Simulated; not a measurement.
# Ba2BiInO6, a composed functional: a self-consistent calculation at fixed positions

Program: an electronic-structure code (development build), plane waves with its own PAW datasets. The cell is a known structure type with other elements put in, then strained and with its atoms displaced. It was generated, and needn't be a real material.

## Input

Lengths are in Å, energies in eV and positions fractional. Keys for the starting density, mixing and convergence are left out.

```yaml
crystal:
  lattice:
    - [-4.16146, 4.155908, -0.02827]
    - [4.200123, 0.010393, 4.181876]
    - [4.243667, 4.238115, -0.033151]
  atoms:
    - { symbol: Ba, position: [0.212455, 0.451517, 0.276199] }
    - { symbol: Ba, position: [0.738414, 0.451118, 0.780573] }
    - { symbol: Bi, position: [0.967613, 0.993167, 0.011745] }
    - { symbol: In, position: [0.491068, 0.975112, 0.513395] }
    - { symbol: O, position: [0.707965, 0.960664, 0.323084] }
    - { symbol: O, position: [0.223003, 0.949553, 0.321277] }
    - { symbol: O, position: [0.275399, 0.011337, 0.720881] }
    - { symbol: O, position: [0.743765, 0.016264, 0.712087] }
    - { symbol: O, position: [0.230478, 0.525645, 0.723654] }
    - { symbol: O, position: [0.746993, 0.478992, 0.282927] }
kpoints:
  mp_grid: { grid: [2, 3, 2], shift: [0, 0, 0] }
magnetization:
  spin_polarized: false
scf:
  occupations: { method: fermi_dirac }
hamiltonian:
  pseudopotentials: { kind: paw }
  xc:
    exchange: pbe
    correlation: pbe
    exx: { coeff: 0.264, omega: 0.31 }
basis:
  ecutwfc: 420
```

## Result

The hybrid ran on the mesh above. Its free energy and density were then corrected to a 4×4×4 mesh, by adding the change that a PBE run showed between the two meshes.

- Free energy: -33313.1433 eV per cell, -3331.3143 eV per atom (its zero depends on the PAW datasets)
- Valence electrons: 84
- k-points at the start of the run: 8
- Spin: not polarised

Electrons near each atom are the smooth valence density's integral over a sphere (radii in Å: Ba 1.40, Bi 1.40, In 1.40, O 0.95). The spheres may overlap, only waves up to 11 Å⁻¹ are summed, and the values aren't ionic charges.

| Atom | Electrons |
|---|---|
| Ba 1 | 7.36 |
| Ba 2 | 7.36 |
| Bi 3 | 12.72 |
| In 4 | 13.20 |
| O 5 | 5.81 |
| O 6 | 5.68 |
| O 7 | 5.68 |
| O 8 | 5.75 |
| O 9 | 5.74 |
| O 10 | 5.67 |

Long-wave Fourier components of the smooth valence density, as its integral over the cell times exp(-iG·r), in electrons:

| h k l | d, Å | Re | Im |
|---|---|---|---|
| 0 0 1 | 4.901 | -8.02 | 0.91 |
| 0 1 1 | 4.849 | -1.88 | -0.99 |
| 1 -1 0 | 4.833 | -4.41 | 2.68 |
| 1 0 0 | 4.790 | 0.83 | 1.75 |
| 1 -1 -1 | 4.202 | 19.4 | 3.11 |
| 1 0 1 | 4.196 | 19.2 | 0.93 |
| 0 1 0 | 4.184 | 19.3 | 0.76 |
| 0 1 2 | 2.999 | 14.8 | 0.61 |
| 1 -1 1 | 2.985 | 13.6 | -4.09 |
| 1 0 -1 | 2.966 | 12.6 | 4.74 |
| 1 -2 -1 | 2.963 | 12.6 | -2.90 |
| 1 1 1 | 2.941 | 12.3 | 2.80 |
| 2 -1 0 | 2.941 | 12.0 | 2.72 |
| 1 0 2 | 2.554 | -2.34 | 1.33 |

This state isn't known to be the ground state.
